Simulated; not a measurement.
# Ca10Hg6, a composed functional: a self-consistent calculation at fixed positions

Program: an electronic-structure code (development build), plane waves with its own PAW datasets. The cell is a slab in vacuum. It was generated, and needn't be a real material.

## Input

Lengths are in Å, energies in eV and positions fractional. Keys for the starting density, mixing and convergence are left out.

```yaml
crystal:
  lattice:
    - [8.215326, 0.0, 0.0]
    - [4.178172, -8.487517, 0.0]
    - [0.0, 0.0, 15.586753]
  atoms:
    - { symbol: Ca, position: [0.774735, 0.76587, 0.047242] }
    - { symbol: Ca, position: [0.263611, 0.825257, 0.124476] }
    - { symbol: Ca, position: [0.309524, 0.083347, 0.346573] }
    - { symbol: Ca, position: [0.864145, 0.989396, 0.275285] }
    - { symbol: Ca, position: [0.61719, 0.44478, 0.138346] }
    - { symbol: Ca, position: [0.077636, 0.527019, 0.214512] }
    - { symbol: Ca, position: [0.812653, 0.771108, 0.446945] }
    - { symbol: Ca, position: [0.325668, 0.698592, 0.361945] }
    - { symbol: Ca, position: [0.823859, 0.391522, 0.347444] }
    - { symbol: Ca, position: [0.430958, 0.133744, 0.134162] }
    - { symbol: Hg, position: [0.245104, 0.500041, 0.015664] }
    - { symbol: Hg, position: [0.619266, 0.771381, 0.246043] }
    - { symbol: Hg, position: [0.850891, 0.050621, 0.067529] }
    - { symbol: Hg, position: [0.15616, 0.456885, 0.411139] }
    - { symbol: Hg, position: [0.031891, 0.202481, 0.185696] }
    - { symbol: Hg, position: [0.496625, 0.31037, 0.301593] }
kpoints:
  mp_grid: { grid: [3, 2, 1], shift: [0.0, 0.5, 0.0] }
magnetization:
  spin_polarized: false
scf:
  occupations: { method: gaussian, width: 0.044 }
  lower_state_search: "off"
hamiltonian:
  pseudopotentials: { kind: paw }
  xc: { exchange: { slater: 0.26, pbe: 0.74 }, correlation: pbe }
basis:
  ecutwfc: 420
```

## Result

- Free energy: -100277.9463 eV per cell, -6267.3716 eV per atom (its zero depends on the PAW datasets)
- Energy extrapolated to zero smearing: -100277.9384 eV per cell
- Valence electrons: 220
- k-points at the start of the run: 3
- Spin: not polarised

Electrons near each atom are the smooth valence density's integral over a sphere (radii in Å: Ca 1.40, Hg 1.40). The spheres may overlap, only waves up to 11 Å⁻¹ are summed, and the values aren't ionic charges.

| Atom | Electrons |
|---|---|
| Ca 1 | 8.33 |
| Ca 2 | 8.34 |
| Ca 3 | 8.35 |
| Ca 4 | 8.35 |
| Ca 5 | 8.34 |
| Ca 6 | 8.36 |
| Ca 7 | 8.31 |
| Ca 8 | 8.32 |
| Ca 9 | 8.38 |
| Ca 10 | 8.37 |
| Hg 11 | 18.49 |
| Hg 12 | 18.57 |
| Hg 13 | 18.56 |
| Hg 14 | 18.58 |
| Hg 15 | 18.62 |
| Hg 16 | 18.60 |

Long-wave Fourier components of the smooth valence density, as its integral over the cell times exp(-iG·r), in electrons:

| h k l | d, Å | Re | Im |
|---|---|---|---|
| 0 0 1 | 15.587 | 25.7 | -147 |
| 0 1 0 | 8.488 | -16.2 | -11.3 |
| 0 0 2 | 7.793 | -20.1 | -5.53 |
| 0 1 1 | 7.454 | 1.33 | 0.59 |
| 0 1 -1 | 7.454 | 31.3 | -4.86 |
| 1 1 0 | 7.419 | -11.8 | 27.4 |
| 1 0 0 | 7.371 | 7.67 | -5.94 |
| 1 1 1 | 6.699 | 20.8 | 14.8 |
| 1 1 -1 | 6.699 | 22.9 | 2.14 |
| 1 0 1 | 6.663 | 7.70 | 9.55 |
| 1 0 -1 | 6.663 | 3.37 | 2.67 |
| 0 1 2 | 5.740 | -14.3 | -13.4 |
| 0 1 -2 | 5.740 | -10.6 | 44.6 |
| 1 1 2 | 5.373 | -14.3 | 19.4 |

This state isn't known to be the ground state.
